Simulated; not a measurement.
# Mo8S8, PBE: a self-consistent calculation at fixed positions

Program: an electronic-structure code (development build), plane waves with its own PAW datasets. The cell is a slab in vacuum. It was generated, and needn't be a real material.

## Input

Lengths are in Å, energies in eV and positions fractional. Keys for the starting density, mixing and convergence are left out.

```yaml
crystal:
  lattice:
    - [5.785242, 0.0, 0.0]
    - [-2.548439, 4.97309, 0.0]
    - [0.0, 0.0, 23.032588]
  atoms:
    - { symbol: Mo, position: [0.097534, 0.109532, 0.074131] }
    - { symbol: Mo, position: [0.633907, 0.640535, 0.296266] }
    - { symbol: Mo, position: [0.58884, 0.598459, 0.074833] }
    - { symbol: Mo, position: [0.105504, 0.14079, 0.293338] }
    - { symbol: Mo, position: [0.371924, 0.888225, 0.186199] }
    - { symbol: Mo, position: [0.882376, 0.403049, 0.410067] }
    - { symbol: Mo, position: [0.85902, 0.369078, 0.189928] }
    - { symbol: Mo, position: [0.374246, 0.894249, 0.409592] }
    - { symbol: S, position: [0.585406, 0.115018, 0.041262] }
    - { symbol: S, position: [0.125467, 0.632646, 0.265853] }
    - { symbol: S, position: [0.809843, 0.968342, 0.186668] }
    - { symbol: S, position: [0.301131, 0.461153, 0.409776] }
    - { symbol: S, position: [0.078247, 0.586061, 0.1017] }
    - { symbol: S, position: [0.634137, 0.156856, 0.32727] }
    - { symbol: S, position: [0.434268, 0.294628, 0.186774] }
    - { symbol: S, position: [0.962311, 0.830143, 0.409606] }
kpoints:
  mp_grid: { grid: [4, 4, 1], shift: [0.0, 0.5, 0.0] }
magnetization:
  spin_polarized: false
scf:
  occupations: { method: fermi_dirac }
  lower_state_search: "off"
hamiltonian:
  pseudopotentials: { kind: paw }
  xc: pbe
basis:
  ecutwfc: 420
```

## Result

- Free energy: -46854.2278 eV per cell, -2928.3892 eV per atom (its zero depends on the PAW datasets)
- Energy extrapolated to zero smearing: -46853.8556 eV per cell
- Valence electrons: 160
- k-points at the start of the run: 8
- Spin: not polarised

Electrons near each atom are the smooth valence density's integral over a sphere (radii in Å: Mo 1.40, S 1.32). The spheres may overlap, only waves up to 11 Å⁻¹ are summed, and the values aren't ionic charges.

| Atom | Electrons |
|---|---|
| Mo 1 | 12.14 |
| Mo 2 | 12.19 |
| Mo 3 | 12.14 |
| Mo 4 | 12.21 |
| Mo 5 | 12.92 |
| Mo 6 | 12.78 |
| Mo 7 | 13.08 |
| Mo 8 | 12.75 |
| S 9 | 5.05 |
| S 10 | 5.47 |
| S 11 | 5.65 |
| S 12 | 5.49 |
| S 13 | 5.29 |
| S 14 | 5.38 |
| S 15 | 5.68 |
| S 16 | 5.58 |

Long-wave Fourier components of the smooth valence density, as its integral over the cell times exp(-iG·r), in electrons:

| h k l | d, Å | Re | Im |
|---|---|---|---|
| 0 0 1 | 23.033 | 5.90 | -113 |
| 0 0 2 | 11.516 | -19.8 | -2.02 |
| 0 0 3 | 7.678 | 3.42 | -32.7 |
| 0 0 4 | 5.758 | -16.8 | 1.85 |
| 1 0 0 | 5.149 | 1.44 | 0.67 |
| 1 0 1 | 5.025 | -3.13 | 0.34 |
| 1 0 -1 | 5.025 | -5.36 | 4.28 |
| 0 1 0 | 4.973 | 0.06 | -2.77 |
| 0 1 1 | 4.861 | 0.98 | -4.52 |
| 0 1 -1 | 4.861 | 4.89 | -4.73 |
| 1 -1 0 | 4.849 | -7.22 | -1.37 |
| 1 -1 1 | 4.745 | 15.0 | 6.76 |
| 1 -1 -1 | 4.745 | 15.6 | -4.32 |
| 1 0 2 | 4.700 | -0.91 | -0.01 |

This state isn't known to be the ground state.
